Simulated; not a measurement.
# N4W3, PBE with spin-orbit coupling: a self-consistent calculation at fixed positions

Program: an electronic-structure code (development build), plane waves with its own PAW datasets. The cell matches entry 1542200 of the Crystallography Open Database, at 1.036 times its volume per atom.

## Input

Lengths are in Å, energies in eV and positions fractional. Keys for the starting density, mixing and convergence are left out.

```yaml
crystal:
  lattice:
    - [4.17119869, 0.0, 0.0]
    - [0.0, 4.17119869, 0.0]
    - [0.0, 0.0, 4.17119869]
  atoms:
    - { symbol: "N", position: [0.5, 0.5, 0.5] }
    - { symbol: "N", position: [0.5, 0.0, 0.0] }
    - { symbol: "N", position: [0.0, 0.5, 0.0] }
    - { symbol: "N", position: [0.0, 0.0, 0.5] }
    - { symbol: W, position: [0.5, 0.5, 0.0], spin: 1, spin_axis: [0.0, 0.0, 1.0] }
    - { symbol: W, position: [0.0, 0.5, 0.5], spin: 1, spin_axis: [0.0, 0.0, 1.0] }
    - { symbol: W, position: [0.5, 0.0, 0.5], spin: 1, spin_axis: [0.0, 0.0, 1.0] }
kpoints:
  mp_grid: { grid: [4, 4, 4], shift: [0.5, 0.5, 0.5] }
magnetization:
  noncollinear: true
  spin_orbit: true
scf:
  occupations: { method: fermi_dirac }
hamiltonian:
  pseudopotentials: { kind: paw_fr }
  xc: pbe
basis:
  ecutwfc: 420
```

## Result

- Free energy: -32764.7724 eV per cell, -4680.6818 eV per atom (its zero depends on the PAW datasets)
- Energy extrapolated to zero smearing: -32764.7139 eV per cell
- Valence electrons: 62
- k-points at the start of the run: 6
- Spin: spinor wavefunctions, with every site's spin moment under 0.01 μB

Electrons near each atom are the smooth valence density's integral over a sphere (radii in Å: N 1.02, W 1.40). The spheres may overlap, only waves up to 11 Å⁻¹ are summed, and the values aren't ionic charges.

| Atom | Electrons |
|---|---|
| N 1 | 5.38 |
| N 2 | 5.07 |
| N 3 | 5.07 |
| N 4 | 5.07 |
| W 5 | 13.10 |
| W 6 | 13.10 |
| W 7 | 13.10 |

Long-wave Fourier components of the smooth valence density, as its integral over the cell times exp(-iG·r), in electrons:

| h k l | d, Å | Re | Im |
|---|---|---|---|
| 0 0 1 | 4.171 | -9.54 | 0.00 |
| 0 1 0 | 4.171 | -9.54 | 0.00 |
| 1 0 0 | 4.171 | -9.54 | 0.00 |
| 0 1 1 | 2.950 | -7.13 | 0.00 |
| 0 1 -1 | 2.950 | -7.13 | 0.00 |
| 1 0 1 | 2.950 | -7.13 | 0.00 |
| 1 0 -1 | 2.950 | -7.13 | 0.00 |
| 1 1 0 | 2.950 | -7.13 | 0.00 |
| 1 -1 0 | 2.950 | -7.13 | 0.00 |
| 1 1 1 | 2.408 | 5.42 | 0.00 |
| 1 1 -1 | 2.408 | 5.42 | 0.00 |
| 1 -1 1 | 2.408 | 5.42 | 0.00 |
| 1 -1 -1 | 2.408 | 5.42 | 0.00 |
| 0 0 2 | 2.086 | 21.7 | 0.00 |

This state isn't known to be the ground state.
